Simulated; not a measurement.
# K2S6Ta2, PBE: a self-consistent calculation at fixed positions

Program: an electronic-structure code (development build), plane waves with its own PAW datasets. The cell is a known structure type with other elements put in, then strained and with its atoms displaced. It was generated, and needn't be a real material.

## Input

Lengths are in Å, energies in eV and positions fractional. Keys for the starting density, mixing and convergence are left out.

```yaml
crystal:
  lattice:
    - [6.715498, -0.127046, -0.018092]
    - [-3.467774, 5.833326, -0.030178]
    - [-0.015179, -0.038001, 5.687213]
  atoms:
    - { symbol: K, position: [0.351294, 0.670722, 0.749632] }
    - { symbol: K, position: [0.687754, 0.341534, 0.243154] }
    - { symbol: S, position: [0.161197, 0.329145, 0.241328] }
    - { symbol: S, position: [0.834235, 0.173814, 0.761016] }
    - { symbol: S, position: [0.65447, 0.832279, 0.234968] }
    - { symbol: S, position: [0.814053, 0.645434, 0.733043] }
    - { symbol: S, position: [0.154816, 0.825786, 0.248719] }
    - { symbol: S, position: [0.341314, 0.174421, 0.756633] }
    - { symbol: Ta, position: [0.999348, 0.99607, 0.998377] }
    - { symbol: Ta, position: [0.004416, 0.998895, 0.499447] }
kpoints:
  mp_grid: { grid: [3, 3, 3], shift: [0.5, 0.5, 0.0] }
magnetization:
  spin_polarized: false
scf:
  occupations: { method: fermi_dirac }
  lower_state_search: "off"
hamiltonian:
  pseudopotentials: { kind: paw }
  xc: pbe
basis:
  ecutwfc: 420
```

## Result

- Free energy: -28362.6365 eV per cell, -2836.2636 eV per atom (its zero depends on the PAW datasets)
- Energy extrapolated to zero smearing: -28362.5760 eV per cell
- Valence electrons: 80
- k-points at the start of the run: 14
- Spin: not polarised

Electrons near each atom are the smooth valence density's integral over a sphere (radii in Å: K 1.40, S 1.32, Ta 1.40). The spheres may overlap, only waves up to 11 Å⁻¹ are summed, and the values aren't ionic charges.

| Atom | Electrons |
|---|---|
| K 1 | 7.83 |
| K 2 | 7.84 |
| S 3 | 5.47 |
| S 4 | 5.39 |
| S 5 | 5.41 |
| S 6 | 5.38 |
| S 7 | 5.48 |
| S 8 | 5.45 |
| Ta 9 | 11.52 |
| Ta 10 | 11.42 |

Long-wave Fourier components of the smooth valence density, as its integral over the cell times exp(-iG·r), in electrons:

| h k l | d, Å | Re | Im |
|---|---|---|---|
| 1 -1 0 | 5.899 | 18.2 | 0.04 |
| 0 1 0 | 5.766 | 17.2 | 0.12 |
| 1 0 0 | 5.707 | 17.9 | 1.13 |
| 0 0 1 | 5.687 | 1.08 | 0.06 |
| 1 -1 1 | 4.098 | -4.18 | 1.80 |
| 1 -1 -1 | 4.090 | 3.89 | -0.13 |
| 0 1 -1 | 4.077 | 3.99 | -0.48 |
| 1 0 -1 | 4.052 | -4.21 | 2.32 |
| 0 1 1 | 4.022 | -3.17 | -0.80 |
| 1 0 1 | 4.005 | 3.67 | -1.60 |
| 1 -2 0 | 3.392 | 19.5 | -0.49 |
| 2 -1 0 | 3.356 | 19.2 | -3.14 |
| 1 1 0 | 3.282 | 19.0 | -2.41 |
| 2 -2 0 | 2.950 | -0.18 | -0.23 |

This state isn't known to be the ground state.
